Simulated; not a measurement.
# Zr8Cu4, PBE: a self-consistent calculation at fixed positions

Program: an electronic-structure code (development build), plane waves with its own PAW datasets. The cell is strained, with displaced atoms. It was generated, and needn't be a real material.

## Input

Lengths are in Å, energies in eV and positions fractional. Keys for the starting density, mixing and convergence are left out.

```yaml
crystal:
  lattice:
    - [0.16528, -0.073626, 7.425654]
    - [5.711741, -4.007979, 2.029931]
    - [3.63138, 3.931118, 1.898859]
  atoms:
    - { symbol: Zr, position: [0.450403, 0.840133, 0.27393] }
    - { symbol: Zr, position: [0.986206, 0.861921, 0.310894] }
    - { symbol: Zr, position: [0.060417, 0.138054, 0.665121] }
    - { symbol: Zr, position: [0.5295, 0.189048, 0.692879] }
    - { symbol: Zr, position: [0.15875, 0.571244, 0.78742] }
    - { symbol: Zr, position: [0.654387, 0.577296, 0.766276] }
    - { symbol: Zr, position: [0.342991, 0.446673, 0.201874] }
    - { symbol: Zr, position: [0.816227, 0.444859, 0.228107] }
    - { symbol: Cu, position: [0.323198, 0.830027, 0.935763] }
    - { symbol: Cu, position: [0.810414, 0.840159, 0.936635] }
    - { symbol: Cu, position: [0.205173, 0.162692, 0.093814] }
    - { symbol: Cu, position: [0.707558, 0.174634, 0.033271] }
kpoints:
  mp_grid: { grid: [3, 3, 4], shift: [0.5, 0.0, 0.5] }
magnetization:
  spin_polarized: false
scf:
  occupations: { method: fermi_dirac }
  lower_state_search: "off"
hamiltonian:
  pseudopotentials: { kind: paw }
  xc: pbe
basis:
  ecutwfc: 420
```

## Result

- Free energy: -59969.6714 eV per cell, -4997.4726 eV per atom (its zero depends on the PAW datasets)
- Energy extrapolated to zero smearing: -59969.3857 eV per cell
- Valence electrons: 172
- k-points at the start of the run: 18
- Spin: not polarised

Electrons near each atom are the smooth valence density's integral over a sphere (radii in Å: Zr 1.40, Cu 1.40). The spheres may overlap, only waves up to 11 Å⁻¹ are summed, and the values aren't ionic charges.

| Atom | Electrons |
|---|---|
| Zr 1 | 9.94 |
| Zr 2 | 9.81 |
| Zr 3 | 9.77 |
| Zr 4 | 9.85 |
| Zr 5 | 9.91 |
| Zr 6 | 9.96 |
| Zr 7 | 9.97 |
| Zr 8 | 9.89 |
| Cu 9 | 18.82 |
| Cu 10 | 18.60 |
| Cu 11 | 18.65 |
| Cu 12 | 18.63 |

Long-wave Fourier components of the smooth valence density, as its integral over the cell times exp(-iG·r), in electrons:

| h k l | d, Å | Re | Im |
|---|---|---|---|
| 0 1 0 | 6.874 | 20.6 | 1.11 |
| 1 0 0 | 6.760 | -2.91 | -2.86 |
| 1 1 0 | 5.563 | 6.77 | -2.70 |
| 0 0 1 | 5.296 | 57.6 | -0.64 |
| 1 0 1 | 4.943 | -10.8 | -0.15 |
| 1 1 1 | 4.738 | -6.97 | 3.42 |
| 0 1 1 | 4.471 | 8.47 | 1.60 |
| 1 -1 0 | 4.312 | 3.01 | -2.73 |
| 0 1 -1 | 3.964 | 27.5 | 3.40 |
| 1 0 -1 | 3.672 | 0.82 | 4.31 |
| 1 -1 1 | 3.544 | -6.41 | 1.44 |
| 2 1 1 | 3.474 | -33.8 | 5.81 |
| 0 2 0 | 3.437 | -22.1 | -0.15 |
| 1 2 0 | 3.429 | 3.44 | -2.59 |

This state isn't known to be the ground state.
